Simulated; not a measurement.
# Mo2Se8Na6, PBE +U: a self-consistent calculation at fixed positions

Program: an electronic-structure code (development build), plane waves with its own PAW datasets. The cell is a known structure type with other elements put in, at an estimated volume. It was generated, and needn't be a real material.

## Input

Lengths are in Å, energies in eV and positions fractional. Keys for the starting density, mixing and convergence are left out.

```yaml
crystal:
  lattice:
    - [0.0, 0.0, 7.35387795]
    - [-7.35387795, 7.35387795, 0.0]
    - [3.67693897, 3.67693897, -3.67693897]
  atoms:
    - { symbol: Mo, position: [0.0, 0.0, 0.0] }
    - { symbol: Mo, position: [0.5, 0.5, 0.0] }
    - { symbol: Se, position: [0.3804, 0.0, 0.3804] }
    - { symbol: Se, position: [0.8804, 0.5, 0.3804] }
    - { symbol: Se, position: [0.3098, 0.3098, 0.0] }
    - { symbol: Se, position: [0.8098, 0.8098, 0.0] }
    - { symbol: Se, position: [0.0, 0.0, 0.6196] }
    - { symbol: Se, position: [0.5, 0.5, 0.6196] }
    - { symbol: Se, position: [0.3098, 0.6902, 0.0] }
    - { symbol: Se, position: [0.8098, 0.1902, 0.0] }
    - { symbol: Na, position: [0.25, 0.75, 0.5] }
    - { symbol: Na, position: [0.75, 0.25, 0.5] }
    - { symbol: Na, position: [0.25, 0.25, 0.5] }
    - { symbol: Na, position: [0.75, 0.75, 0.5] }
    - { symbol: Na, position: [0.0, 0.5, 0.0] }
    - { symbol: Na, position: [0.5, 0.0, 0.0] }
kpoints:
  mp_grid: { grid: [3, 2, 4], shift: [0.0, 0.5, 0.5] }
magnetization:
  spin_polarized: true
scf:
  occupations: { method: fermi_dirac, width: 0.0392 }
hamiltonian:
  pseudopotentials: { kind: paw }
  xc: pbe
  hubbard:
    projectors: all-electron-ortho-atomic
    sites: [{ species: Mo, l: d, u_eff: 2.7 }]
basis:
  ecutwfc: 420
```

## Result

- Free energy: -62588.8508 eV per cell, -3911.8032 eV per atom (its zero depends on the PAW datasets)
- Energy extrapolated to zero smearing: -62588.8352 eV per cell
- Valence electrons: 210
- k-points at the start of the run: 6
- Spin: collinear

Electrons near each atom are the smooth valence density's integral over a sphere (radii in Å: Mo 1.40, Se 1.40, Na 1.40). The spheres may overlap, only waves up to 11 Å⁻¹ are summed, and the values aren't ionic charges. The spin moments are the program's own, from other spheres that don't overlap.

| Atom | Electrons | Spin moment, μB |
|---|---|---|
| Mo 1 | 12.64 | 1.02 |
| Mo 2 | 12.64 | 1.02 |
| Se 3 | 15.03 | -0.07 |
| Se 4 | 15.03 | -0.07 |
| Se 5 | 15.03 | -0.07 |
| Se 6 | 15.03 | -0.07 |
| Se 7 | 15.03 | -0.07 |
| Se 8 | 15.03 | -0.07 |
| Se 9 | 15.03 | -0.07 |
| Se 10 | 15.03 | -0.07 |
| Na 11 | 8.20 | 0.00 |
| Na 12 | 8.20 | 0.00 |
| Na 13 | 8.20 | 0.00 |
| Na 14 | 8.20 | 0.00 |
| Na 15 | 8.20 | 0.00 |
| Na 16 | 8.20 | 0.00 |

Long-wave Fourier components of the smooth valence density, as its integral over the cell times exp(-iG·r), in electrons:

| h k l | d, Å | Re | Im |
|---|---|---|---|
| 0 2 0 | 5.200 | 21.6 | 0.00 |
| 1 1 0 | 5.200 | 21.6 | 0.00 |
| 1 1 -1 | 5.200 | 21.6 | 0.00 |
| 1 -1 0 | 5.200 | 21.6 | 0.00 |
| 1 -1 -1 | 5.200 | 21.6 | 0.00 |
| 0 0 1 | 5.200 | 21.6 | 0.00 |
| 2 0 -1 | 3.677 | -10.5 | 0.00 |
| 0 2 -1 | 3.677 | -10.5 | 0.00 |
| 0 2 1 | 3.677 | -10.5 | 0.00 |
| 2 2 -1 | 3.002 | -6.67 | -51.7 |
| 2 -2 -1 | 3.002 | -6.67 | -51.7 |
| 1 3 -1 | 3.002 | -6.70 | -51.7 |
| 1 -3 0 | 3.002 | -6.70 | -51.7 |
| 1 3 0 | 3.002 | -6.70 | -51.7 |

This state isn't known to be the ground state.
